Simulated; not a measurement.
# CoCl2, r2SCAN: a self-consistent calculation at fixed positions

Program: an electronic-structure code (development build), plane waves with its own PAW datasets. The cell is a known structure type with other elements put in, at an estimated volume. It was generated, and needn't be a real material.

## Input

Lengths are in Å, energies in eV and positions fractional. Keys for the starting density, mixing and convergence are left out.

```yaml
crystal:
  lattice:
    - [1.77844215, 3.08034864, 0.0]
    - [-1.77844215, 3.08034864, 0.0]
    - [0.0, 0.0, 5.88584155]
  atoms:
    - { symbol: Co, position: [0.0, 0.0, 0.0] }
    - { symbol: Cl, position: [0.33333, 0.33334, 0.25] }
    - { symbol: Cl, position: [0.66667, 0.66666, 0.75] }
kpoints:
  mp_grid: { grid: [6, 6, 3], shift: [0.0, 0.0, 0.5] }
magnetization:
  spin_polarized: false
scf:
  occupations: { method: methfessel_paxton, width: 0.0978 }
  lower_state_search: "off"
hamiltonian:
  pseudopotentials: { kind: paw }
  xc: r2scan
basis:
  ecutwfc: 500
```

## Result

- Free energy: -7299.6854 eV per cell, -2433.2285 eV per atom (its zero depends on the PAW datasets)
- Energy extrapolated to zero smearing: -7299.6831 eV per cell
- Valence electrons: 31
- k-points at the start of the run: 17
- Spin: not polarised

Electrons near each atom are the smooth valence density's integral over a sphere (radii in Å: Co 1.39, Cl 1.28). The spheres may overlap, only waves up to 11 Å⁻¹ are summed, and the values aren't ionic charges.

| Atom | Electrons |
|---|---|
| Co 1 | 16.02 |
| Cl 2 | 6.17 |
| Cl 3 | 6.17 |

Long-wave Fourier components of the smooth valence density, as its integral over the cell times exp(-iG·r), in electrons:

| h k l | d, Å | Re | Im |
|---|---|---|---|
| 0 0 1 | 5.886 | 15.4 | 0.00 |
| 1 1 0 | 3.080 | 9.06 | 0.00 |
| 0 1 0 | 3.080 | 9.06 | 0.00 |
| 1 0 0 | 3.080 | 9.06 | 0.00 |
| 0 0 2 | 2.943 | 5.66 | 0.00 |
| 1 1 1 | 2.729 | 17.0 | 0.00 |
| 1 1 -1 | 2.729 | 6.70 | 0.00 |
| 0 1 1 | 2.729 | 6.70 | 0.00 |
| 0 1 -1 | 2.729 | 17.0 | 0.00 |
| 1 0 1 | 2.729 | 6.70 | 0.00 |
| 1 0 -1 | 2.729 | 17.0 | 0.00 |
| 0 1 2 | 2.128 | 11.7 | 0.00 |
| 0 1 -2 | 2.128 | 11.8 | 0.00 |
| 1 0 2 | 2.128 | 11.7 | 0.00 |

This state isn't known to be the ground state.
